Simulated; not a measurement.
# HgBiCs2Y2Se6, PBE: a self-consistent calculation at fixed positions

Program: an electronic-structure code (development build), plane waves with its own PAW datasets. The cell is a crystal's, with a point defect. It was generated, and needn't be a real material.

## Input

Lengths are in Å, energies in eV and positions fractional. Keys for the starting density, mixing and convergence are left out.

```yaml
crystal:
  lattice:
    - [4.29003, 0.018848, 0.031053]
    - [2.109666, -8.154183, -0.032505]
    - [-0.080872, -0.066696, -11.113458]
  atoms:
    - { symbol: Hg, position: [0.461553, 0.091387, 0.747668] }
    - { symbol: Bi, position: [0.56589, 0.900796, 0.254091] }
    - { symbol: Cs, position: [0.739328, 0.509845, 0.747611] }
    - { symbol: Cs, position: [0.257098, 0.484191, 0.253584] }
    - { symbol: "Y", position: [0.998884, 0.992299, 0.000726] }
    - { symbol: "Y", position: [0.999507, 0.009218, 0.497929] }
    - { symbol: Se, position: [0.380494, 0.23564, 0.955537] }
    - { symbol: Se, position: [0.618444, 0.751438, 0.455559] }
    - { symbol: Se, position: [0.622791, 0.753045, 0.032567] }
    - { symbol: Se, position: [0.389263, 0.249947, 0.545974] }
    - { symbol: Se, position: [0.038299, 0.882221, 0.749114] }
    - { symbol: Se, position: [0.943315, 0.118363, 0.246929] }
kpoints:
  mp_grid: { grid: [4, 3, 2], shift: [0.0, 0.0, 0.5] }
magnetization:
  spin_polarized: false
scf:
  occupations: { method: fermi_dirac }
  lower_state_search: "off"
hamiltonian:
  pseudopotentials: { kind: paw }
  xc: pbe
basis:
  ecutwfc: 420
```

## Result

- Free energy: -78076.0610 eV per cell, -6506.3384 eV per atom (its zero depends on the PAW datasets)
- Energy extrapolated to zero smearing: -78075.9947 eV per cell
- Valence electrons: 171
- k-points at the start of the run: 12
- Spin: not polarised

Electrons near each atom are the smooth valence density's integral over a sphere (radii in Å: Hg 1.40, Bi 1.40, Cs 1.40, Y 1.40, Se 1.40). The spheres may overlap, only waves up to 11 Å⁻¹ are summed, and the values aren't ionic charges.

| Atom | Electrons |
|---|---|
| Hg 1 | 18.67 |
| Bi 2 | 12.94 |
| Cs 3 | 6.70 |
| Cs 4 | 6.70 |
| Y 5 | 8.73 |
| Y 6 | 8.73 |
| Se 7 | 15.03 |
| Se 8 | 15.09 |
| Se 9 | 15.06 |
| Se 10 | 15.05 |
| Se 11 | 15.05 |
| Se 12 | 15.11 |

Long-wave Fourier components of the smooth valence density, as its integral over the cell times exp(-iG·r), in electrons:

| h k l | d, Å | Re | Im |
|---|---|---|---|
| 0 0 1 | 11.112 | -0.38 | 6.21 |
| 0 1 0 | 8.163 | 54.8 | -2.57 |
| 0 1 1 | 6.616 | 12.9 | 5.75 |
| 0 1 -1 | 6.542 | -10.1 | -3.83 |
| 0 0 2 | 5.556 | -4.12 | 1.30 |
| 0 1 2 | 4.618 | -17.9 | 3.81 |
| 0 1 -2 | 4.568 | -12.4 | 3.35 |
| 1 0 0 | 4.157 | -24.5 | 2.65 |
| 1 1 0 | 4.140 | -23.6 | 4.20 |
| 0 2 0 | 4.082 | -16.5 | -5.56 |
| 1 0 -1 | 3.916 | -13.6 | 6.07 |
| 1 1 -1 | 3.893 | 16.9 | 5.01 |
| 1 0 1 | 3.872 | 15.8 | -6.04 |
| 1 1 1 | 3.866 | -19.2 | -5.99 |

This state isn't known to be the ground state.
